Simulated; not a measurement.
# Rh2Ce2Si6, a composed functional: a self-consistent calculation at fixed positions

Program: an electronic-structure code (development build), plane waves with its own PAW datasets. The cell is a slab in vacuum. It was generated, and needn't be a real material.

## Input

Lengths are in Å, energies in eV and positions fractional. Keys for the starting density, mixing and convergence are left out.

```yaml
crystal:
  lattice:
    - [4.382866, 0.0, 0.0]
    - [0.193842, -4.209684, 0.0]
    - [0.0, 0.0, 18.308457]
  atoms:
    - { symbol: Rh, position: [0.793064, 0.151773, 0.091348] }
    - { symbol: Rh, position: [0.34624, 0.606767, 0.353659] }
    - { symbol: Ce, position: [0.346027, 0.6664, 0.175951] }
    - { symbol: Ce, position: [0.909905, 0.041233, 0.441169] }
    - { symbol: Si, position: [0.719273, 0.105697, 0.214056] }
    - { symbol: Si, position: [0.322652, 0.495118, 0.46598] }
    - { symbol: Si, position: [0.776138, 0.716235, 0.038323] }
    - { symbol: Si, position: [0.395886, 0.010188, 0.301249] }
    - { symbol: Si, position: [0.308712, 0.201568, 0.05833] }
    - { symbol: Si, position: [0.827339, 0.640047, 0.304027] }
kpoints:
  mp_grid: { grid: [4, 4, 1], shift: [0.5, 0.0, 0.0] }
magnetization:
  spin_polarized: false
scf:
  occupations: { method: fermi_dirac, width: 0.0231 }
  lower_state_search: "off"
hamiltonian:
  pseudopotentials: { kind: paw }
  xc: { exchange: { rpw86: 0.64, slater: 0.36 }, correlation: pbesol }
basis:
  ecutwfc: 420
```

## Result

- Free energy: -29608.1275 eV per cell, -2960.8127 eV per atom (its zero depends on the PAW datasets)
- Energy extrapolated to zero smearing: -29608.1142 eV per cell
- Valence electrons: 82
- k-points at the start of the run: 8
- Spin: not polarised

Electrons near each atom are the smooth valence density's integral over a sphere (radii in Å: Rh 1.40, Ce 1.40, Si 1.40). The spheres may overlap, only waves up to 11 Å⁻¹ are summed, and the values aren't ionic charges.

| Atom | Electrons |
|---|---|
| Rh 1 | 16.94 |
| Rh 2 | 17.09 |
| Ce 3 | 9.52 |
| Ce 4 | 9.34 |
| Si 5 | 3.83 |
| Si 6 | 3.69 |
| Si 7 | 3.54 |
| Si 8 | 4.50 |
| Si 9 | 3.52 |
| Si 10 | 3.62 |

Long-wave Fourier components of the smooth valence density, as its integral over the cell times exp(-iG·r), in electrons:

| h k l | d, Å | Re | Im |
|---|---|---|---|
| 0 0 1 | 18.308 | 0.22 | -51.3 |
| 0 0 2 | 9.154 | 4.02 | -0.23 |
| 0 0 3 | 6.103 | 2.67 | -28.0 |
| 0 0 4 | 4.577 | -16.9 | -7.33 |
| 1 0 0 | 4.378 | -4.81 | 0.52 |
| 1 0 1 | 4.258 | -2.81 | 20.9 |
| 1 0 -1 | 4.258 | 4.58 | 6.66 |
| 0 1 0 | 4.210 | 0.97 | 2.03 |
| 0 1 1 | 4.103 | 12.7 | -7.52 |
| 0 1 -1 | 4.103 | 1.92 | -12.9 |
| 1 0 2 | 3.950 | 25.3 | 6.80 |
| 1 0 -2 | 3.950 | -5.99 | 13.9 |
| 0 1 2 | 3.825 | -4.64 | -21.4 |
| 0 1 -2 | 3.825 | 21.6 | 0.05 |

This state isn't known to be the ground state.
